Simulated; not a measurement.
# Cl4Os, PBEsol with spin-orbit coupling: a self-consistent calculation at fixed positions

Program: an electronic-structure code (development build), plane waves with its own PAW datasets. The cell is strained, with displaced atoms. It was generated, and needn't be a real material.

## Input

Lengths are in Å, energies in eV and positions fractional. Keys for the starting density, mixing and convergence are left out.

```yaml
crystal:
  lattice:
    - [4.005675, 4.130781, 0.129668]
    - [4.065238, -4.187505, 0.058624]
    - [-0.08454, -0.030377, -3.487007]
  atoms:
    - { symbol: Cl, position: [0.186969, 0.827317, 0.469869] }
    - { symbol: Cl, position: [0.800231, 0.177786, 0.475801] }
    - { symbol: Os, position: [0.991663, 0.013062, 0.022778], spin: 2, spin_axis: [0.69598, 0.71771, 0.02253] }
    - { symbol: Cl, position: [0.269551, 0.326213, 0.030777] }
    - { symbol: Cl, position: [0.714381, 0.702439, 0.024013] }
kpoints:
  mp_grid: { grid: [3, 3, 5], shift: [0.0, 0.0, 0.0] }
magnetization:
  noncollinear: true
  spin_orbit: true
scf:
  occupations: { method: fermi_dirac, width: 0.0278 }
hamiltonian:
  pseudopotentials: { kind: paw_fr }
  xc: pbesol
basis:
  ecutwfc: 420
```

## Result

- Free energy: -15524.4216 eV per cell, -3104.8843 eV per atom (its zero depends on the PAW datasets)
- Energy extrapolated to zero smearing: -15524.4188 eV per cell
- Valence electrons: 44
- k-points at the start of the run: 45
- Spin: spinor wavefunctions
- Total spin moment of the cell: about (0.0, 0.3, 1.2) μB

Electrons near each atom are the smooth valence density's integral over a sphere (radii in Å: Cl 1.28, Os 1.40). The spheres may overlap, only waves up to 11 Å⁻¹ are summed, and the values aren't ionic charges. The spin moments are the program's own, under a smooth weight round each atom that overlaps its neighbours', so an atom can show some of a neighbour's spin and they needn't add up to the total.

| Atom | Electrons | Spin moment (x, y, z), μB |
|---|---|---|
| Cl 1 | 6.32 | 0.00, 0.01, 0.06 |
| Cl 2 | 6.37 | 0.00, 0.02, 0.07 |
| Os 3 | 14.99 | -0.01, 0.13, 0.58 |
| Cl 4 | 6.14 | 0.00, 0.03, 0.12 |
| Cl 5 | 6.15 | 0.00, 0.03, 0.11 |

Long-wave Fourier components of the smooth valence density, as its integral over the cell times exp(-iG·r), in electrons:

| h k l | d, Å | Re | Im |
|---|---|---|---|
| 0 1 0 | 5.832 | 14.2 | -0.77 |
| 1 0 0 | 5.747 | 15.3 | 0.75 |
| 1 -1 0 | 4.158 | 14.4 | 2.50 |
| 1 1 0 | 4.032 | 12.4 | 0.20 |
| 0 0 1 | 3.484 | 10.1 | -4.31 |
| 1 0 -1 | 3.042 | 5.59 | 1.88 |
| 0 1 -1 | 3.020 | 3.33 | 0.99 |
| 0 1 1 | 2.962 | 3.13 | -1.78 |
| 1 0 1 | 2.920 | 5.06 | -1.17 |
| 0 2 0 | 2.916 | 0.10 | -0.44 |
| 2 0 0 | 2.873 | -2.32 | -0.09 |
| 1 1 -1 | 2.700 | -2.80 | 1.15 |
| 1 -1 -1 | 2.694 | 17.0 | 3.46 |
| 1 -1 1 | 2.647 | 16.9 | 0.61 |

This state isn't known to be the ground state.
